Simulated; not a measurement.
# HoBi, r2SCAN: a self-consistent calculation at fixed positions

Program: an electronic-structure code (development build), plane waves with its own PAW datasets. The cell matches entry 9008643 of the Crystallography Open Database, at 1.002 times its volume per atom.

## Input

Lengths are in Å, energies in eV and positions fractional. Keys for the starting density, mixing and convergence are left out.

```yaml
crystal:
  lattice:
    - [0.0, 3.115658, 3.115658]
    - [3.115658, 0.0, 3.115658]
    - [3.115658, 3.115658, 0.0]
  atoms:
    - { symbol: Ho, position: [0.0, 0.0, 0.0] }
    - { symbol: Bi, position: [0.5, 0.5, 0.5] }
kpoints:
  mp_grid: { grid: [5, 5, 5], shift: [0.0, 0.0, 0.0] }
magnetization:
  spin_polarized: false
scf:
  occupations: { method: fermi_dirac }
  lower_state_search: "off"
hamiltonian:
  pseudopotentials: { kind: paw }
  xc: r2scan
basis:
  ecutwfc: 500
```

## Result

- Free energy: -23740.7523 eV per cell, -11870.3762 eV per atom (its zero depends on the PAW datasets)
- Energy extrapolated to zero smearing: -23740.5523 eV per cell
- Valence electrons: 36
- k-points at the start of the run: 10
- Spin: not polarised

Electrons near each atom are the smooth valence density's integral over a sphere (radii in Å: Ho 1.40, Bi 1.40). The spheres may overlap, only waves up to 11 Å⁻¹ are summed, and the values aren't ionic charges.

| Atom | Electrons |
|---|---|
| Ho 1 | 18.89 |
| Bi 2 | 13.11 |

Long-wave Fourier components of the smooth valence density, as its integral over the cell times exp(-iG·r), in electrons:

| h k l | d, Å | Re | Im |
|---|---|---|---|
| 0 0 1 | 3.598 | 5.60 | 0.00 |
| 0 1 0 | 3.598 | 5.60 | 0.00 |
| 1 0 0 | 3.598 | 5.60 | 0.00 |
| 1 1 1 | 3.598 | 5.60 | 0.00 |
| 0 1 1 | 3.116 | 22.1 | 0.00 |
| 1 0 1 | 3.116 | 22.1 | 0.00 |
| 1 1 0 | 3.116 | 22.1 | 0.00 |
| 0 1 -1 | 2.203 | 15.6 | 0.00 |
| 1 0 -1 | 2.203 | 15.6 | 0.00 |
| 1 1 2 | 2.203 | 15.6 | 0.00 |
| 1 2 1 | 2.203 | 15.6 | 0.00 |
| 1 -1 0 | 2.203 | 15.6 | 0.00 |
| 2 1 1 | 2.203 | 15.6 | 0.00 |
| 0 1 2 | 1.879 | 4.96 | 0.00 |

A later search on this cell and these settings reached a state 96 meV per atom lower, so the state above isn't the ground state.
